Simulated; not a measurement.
# Sn2Lu2Au2, PBE with spin-orbit coupling: a self-consistent calculation at fixed positions

Program: an electronic-structure code (development build), plane waves with its own PAW datasets. The cell is strained, with displaced atoms. It was generated, and needn't be a real material.

## Input

Lengths are in Å, energies in eV and positions fractional. Keys for the starting density, mixing and convergence are left out.

```yaml
crystal:
  lattice:
    - [-3.362296, 6.570091, 3.133044]
    - [3.354841, -0.067393, 3.260376]
    - [3.301906, 3.262079, -0.014458]
  atoms:
    - { symbol: Sn, position: [0.017852, 0.966677, 0.975659] }
    - { symbol: Sn, position: [0.469277, 0.554596, 0.083722] }
    - { symbol: Lu, position: [0.2714, 0.876394, 0.392527] }
    - { symbol: Lu, position: [0.721346, 0.288325, 0.515629] }
    - { symbol: Au, position: [0.096669, 0.387529, 0.188568] }
    - { symbol: Au, position: [0.698472, 0.921237, 0.282352] }
kpoints:
  mp_grid: { grid: [3, 5, 5], shift: [0.5, 0.0, 0.0] }
magnetization:
  noncollinear: true
  spin_orbit: true
scf:
  occupations: { method: fermi_dirac, width: 0.1448 }
hamiltonian:
  pseudopotentials: { kind: paw_fr }
  xc: pbe
basis:
  ecutwfc: 420
```

## Result

- Free energy: -67927.4076 eV per cell, -11321.2346 eV per atom (its zero depends on the PAW datasets)
- Energy extrapolated to zero smearing: -67927.3489 eV per cell
- Valence electrons: 116
- k-points at the start of the run: 38
- Spin: spinor wavefunctions, with every site's spin moment under 0.01 μB

Electrons near each atom are the smooth valence density's integral over a sphere (radii in Å: Sn 1.40, Lu 1.40, Au 1.40). The spheres may overlap, only waves up to 11 Å⁻¹ are summed, and the values aren't ionic charges.

| Atom | Electrons |
|---|---|
| Sn 1 | 12.53 |
| Sn 2 | 12.41 |
| Lu 3 | 22.94 |
| Lu 4 | 23.08 |
| Au 5 | 18.09 |
| Au 6 | 18.17 |

Long-wave Fourier components of the smooth valence density, as the integral over the cell of the density times exp(-iG·r), in electrons:

| h k l | d, Å | Re | Im |
|---|---|---|---|
| 1 0 0 | 7.528 | 1.68 | 2.59 |
| 0 1 1 | 3.989 | -1.55 | 3.14 |
| 1 0 1 | 3.968 | 2.98 | -11.3 |
| 0 1 0 | 3.964 | 11.4 | -2.41 |
| 1 -1 0 | 3.864 | -16.4 | 9.48 |
| 0 0 1 | 3.783 | -13.8 | -40.0 |
| 2 0 0 | 3.764 | -24.3 | -21.4 |
| 1 1 1 | 3.760 | -15.8 | 24.3 |
| 1 -1 -1 | 3.330 | 20.8 | 13.6 |
| 2 0 1 | 3.289 | 36.8 | 12.8 |
| 1 1 0 | 3.235 | 24.3 | -8.60 |
| 2 -1 0 | 3.077 | -5.25 | 0.98 |
| 1 0 -1 | 2.994 | 18.5 | -11.8 |
| 2 1 1 | 2.962 | -0.28 | 22.0 |

This state isn't known to be the ground state.
